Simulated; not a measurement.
# Rb2I6Pt, a composed functional: a self-consistent calculation at fixed positions

Program: an electronic-structure code (development build), plane waves with its own PAW datasets. The cell is a slab in vacuum. It was generated, and needn't be a real material.

## Input

Lengths are in Å, energies in eV and positions fractional. Keys for the starting density, mixing and convergence are left out.

```yaml
crystal:
  lattice:
    - [7.800169, 0.0, 0.0]
    - [4.055437, 6.706812, 0.0]
    - [0.0, 0.0, 15.866568]
  atoms:
    - { symbol: Rb, position: [0.477196, 0.513181, 0.29856] }
    - { symbol: Rb, position: [0.827146, 0.865773, 0.110837] }
    - { symbol: I, position: [0.310514, 0.331884, 0.102543] }
    - { symbol: I, position: [0.988198, 0.031317, 0.298866] }
    - { symbol: I, position: [0.995442, 0.495334, 0.304108] }
    - { symbol: I, position: [0.316489, 0.846253, 0.103354] }
    - { symbol: I, position: [0.500252, 0.011502, 0.302987] }
    - { symbol: I, position: [0.862737, 0.297215, 0.110471] }
    - { symbol: Pt, position: [0.155111, 0.16654, 0.2017] }
kpoints:
  mp_grid: { grid: [3, 3, 1], shift: [0.0, 0.0, 0.0] }
magnetization:
  spin_polarized: false
scf:
  occupations: { method: fermi_dirac }
  lower_state_search: "off"
hamiltonian:
  pseudopotentials: { kind: paw }
  xc:
    exchange: { pbe: { weight: 1.0, kappa: 0.655, mu: 0.2021 } }
    correlation: lda
basis:
  ecutwfc: 420
```

## Result

- Free energy: -64508.2414 eV per cell, -7167.5824 eV per atom (its zero depends on the PAW datasets)
- Energy extrapolated to zero smearing: -64508.2367 eV per cell
- Valence electrons: 138
- k-points at the start of the run: 5
- Spin: not polarised

Electrons near each atom are the smooth valence density's integral over a sphere (radii in Å: Rb 1.40, I 1.40, Pt 1.40). The spheres may overlap, only waves up to 11 Å⁻¹ are summed, and the values aren't ionic charges.

| Atom | Electrons |
|---|---|
| Rb 1 | 7.44 |
| Rb 2 | 7.44 |
| I 3 | 15.13 |
| I 4 | 15.17 |
| I 5 | 15.11 |
| I 6 | 15.13 |
| I 7 | 15.12 |
| I 8 | 15.25 |
| Pt 9 | 17.13 |

Long-wave Fourier components of the smooth valence density, as the integral over the cell of the density times exp(-iG·r), in electrons:

| h k l | d, Å | Re | Im |
|---|---|---|---|
| 0 0 1 | 15.867 | 32.6 | -109 |
| 0 0 2 | 7.933 | -44.5 | -29.6 |
| 1 1 0 | 6.811 | -11.0 | -22.7 |
| 0 1 0 | 6.707 | 17.2 | -27.5 |
| 1 0 0 | 6.675 | 18.3 | -22.7 |
| 1 1 1 | 6.258 | -14.9 | 1.91 |
| 1 1 -1 | 6.258 | 23.2 | -20.3 |
| 0 1 1 | 6.178 | -21.3 | -25.9 |
| 0 1 -1 | 6.178 | 23.9 | 5.29 |
| 1 0 1 | 6.152 | -16.1 | -29.4 |
| 1 0 -1 | 6.152 | 18.0 | 4.65 |
| 0 0 3 | 5.289 | 8.10 | -7.52 |
| 1 1 2 | 5.168 | -2.63 | 4.73 |
| 1 1 -2 | 5.168 | 24.2 | 16.3 |

This state isn't known to be the ground state.
